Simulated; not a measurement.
# KH2Cl3, PBE: a self-consistent calculation at fixed positions

Program: an electronic-structure code (development build), plane waves with its own PAW datasets. The system is an isolated atom, molecule or cluster in a periodic box.

## Input

Lengths are in Å, energies in eV and positions fractional. Keys for the starting density, mixing and convergence are left out.

```yaml
crystal:
  lattice:
    - [13.474096, 0.0, 0.0]
    - [0.0, 13.450883, 0.0]
    - [0.0, 0.0, 14.018262]
  atoms:
    - { symbol: K, position: [0.506819475, 0.503745005, 0.470315888] }
    - { symbol: H, position: [0.40766295, 0.572068277, 0.342701008] }
    - { symbol: H, position: [0.60357089, 0.366894067, 0.445564857] }
    - { symbol: Cl, position: [0.473227731, 0.57071489, 0.657298992] }
    - { symbol: Cl, position: [0.356541348, 0.357156668, 0.498444477] }
    - { symbol: Cl, position: [0.643458652, 0.642843332, 0.440661204] }
kpoints:
  mp_grid: { grid: [1, 1, 1], shift: [0.0, 0.0, 0.0] }
magnetization:
  spin_polarized: false
scf:
  occupations: { method: methfessel_paxton, width: 0.1211 }
  lower_state_search: "off"
hamiltonian:
  pseudopotentials: { kind: paw }
  xc: pbe
basis:
  ecutwfc: 420
```

## Result

- Free energy: -4801.7647 eV per cell, -800.2941 eV per atom (its zero depends on the PAW datasets)
- Energy extrapolated to zero smearing: -4801.7572 eV per cell
- Valence electrons: 32
- k-points at the start of the run: 1
- Spin: not polarised

Electrons near each atom are the smooth valence density's integral over a sphere (radii in Å: K 1.40, H 0.66, Cl 1.28). The spheres may overlap, only waves up to 11 Å⁻¹ are summed, and the values aren't ionic charges.

| Atom | Electrons |
|---|---|
| K 1 | 7.93 |
| H 2 | 0.42 |
| H 3 | 0.42 |
| Cl 4 | 5.95 |
| Cl 5 | 5.95 |
| Cl 6 | 5.99 |

Long-wave Fourier components of the smooth valence density, as its integral over the cell times exp(-iG·r), in electrons:

| h k l | d, Å | Re | Im |
|---|---|---|---|
| 0 0 1 | 14.018 | -26.8 | 0.56 |
| 1 0 0 | 13.474 | -25.2 | -0.73 |
| 0 1 0 | 13.451 | -24.6 | 2.90 |
| 1 0 1 | 9.714 | 23.3 | -1.19 |
| 1 0 -1 | 9.714 | 18.0 | 1.96 |
| 0 1 1 | 9.706 | 19.9 | -2.11 |
| 0 1 -1 | 9.706 | 20.7 | 0.08 |
| 1 1 0 | 9.519 | 13.2 | -2.09 |
| 1 -1 0 | 9.519 | 27.4 | 3.53 |
| 1 1 1 | 7.875 | -10.3 | 4.12 |
| 1 1 -1 | 7.875 | -8.82 | -2.43 |
| 1 -1 1 | 7.875 | -26.1 | -1.37 |
| 1 -1 -1 | 7.875 | -20.6 | -1.59 |
| 0 0 2 | 7.009 | 15.9 | 2.76 |

This state isn't known to be the ground state.
